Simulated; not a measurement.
# SnLu2Au, a composed functional: a self-consistent calculation at fixed positions

Program: an electronic-structure code (development build), plane waves with its own PAW datasets. The cell is a known structure type with other elements put in, then strained and with its atoms displaced. It was generated, and needn't be a real material.

## Input

Lengths are in Å, energies in eV and positions fractional. Keys for the starting density, mixing and convergence are left out.

```yaml
crystal:
  lattice:
    - [0.021883, 3.613059, 3.63164]
    - [3.549488, -0.025953, 3.679475]
    - [3.457883, 3.56929, 0.065652]
  atoms:
    - { symbol: Sn, position: [0.97646, 0.050996, 0.015846] }
    - { symbol: Lu, position: [0.506641, 0.538808, 0.518643] }
    - { symbol: Lu, position: [0.244971, 0.268092, 0.209901] }
    - { symbol: Au, position: [0.765837, 0.70889, 0.780206] }
kpoints:
  mp_grid: { grid: [5, 4, 5], shift: [0.5, 0.5, 0.5] }
magnetization:
  spin_polarized: false
scf:
  occupations: { method: cold, width: 0.217 }
  lower_state_search: "off"
hamiltonian:
  pseudopotentials: { kind: paw }
  xc:
    exchange: { pbe: { weight: 1.0, kappa: 0.787, mu: 0.2736 } }
    correlation: lda
basis:
  ecutwfc: 420
```

## Result

- Free energy: -49224.4326 eV per cell, -12306.1081 eV per atom (its zero depends on the PAW datasets)
- Energy extrapolated to zero smearing: -49224.4240 eV per cell
- Valence electrons: 83
- k-points at the start of the run: 50
- Spin: not polarised

Electrons near each atom are the smooth valence density's integral over a sphere (radii in Å: Sn 1.40, Lu 1.40, Au 1.40). The spheres may overlap, only waves up to 11 Å⁻¹ are summed, and the values aren't ionic charges.

| Atom | Electrons |
|---|---|
| Sn 1 | 12.42 |
| Lu 2 | 23.04 |
| Lu 3 | 23.14 |
| Au 4 | 17.93 |

Long-wave Fourier components of the smooth valence density, as its integral over the cell times exp(-iG·r), in electrons:

| h k l | d, Å | Re | Im |
|---|---|---|---|
| 0 1 0 | 4.189 | -15.7 | -4.18 |
| 1 1 1 | 4.147 | -12.4 | 10.3 |
| 1 0 0 | 4.113 | -7.74 | -3.14 |
| 0 0 1 | 4.046 | -1.87 | -3.72 |
| 1 1 0 | 3.621 | -4.77 | -7.60 |
| 1 0 1 | 3.604 | -3.02 | -4.01 |
| 0 1 1 | 3.491 | -5.84 | -13.9 |
| 2 1 1 | 2.561 | 46.1 | -5.74 |
| 1 2 1 | 2.554 | 43.4 | -10.1 |
| 0 1 -1 | 2.547 | 45.5 | -4.68 |
| 1 -1 0 | 2.533 | 45.7 | 4.98 |
| 1 1 2 | 2.483 | 42.7 | -5.88 |
| 1 0 -1 | 2.474 | 45.9 | 0.35 |
| 1 2 0 | 2.196 | -0.66 | 10.2 |

This state isn't known to be the ground state.
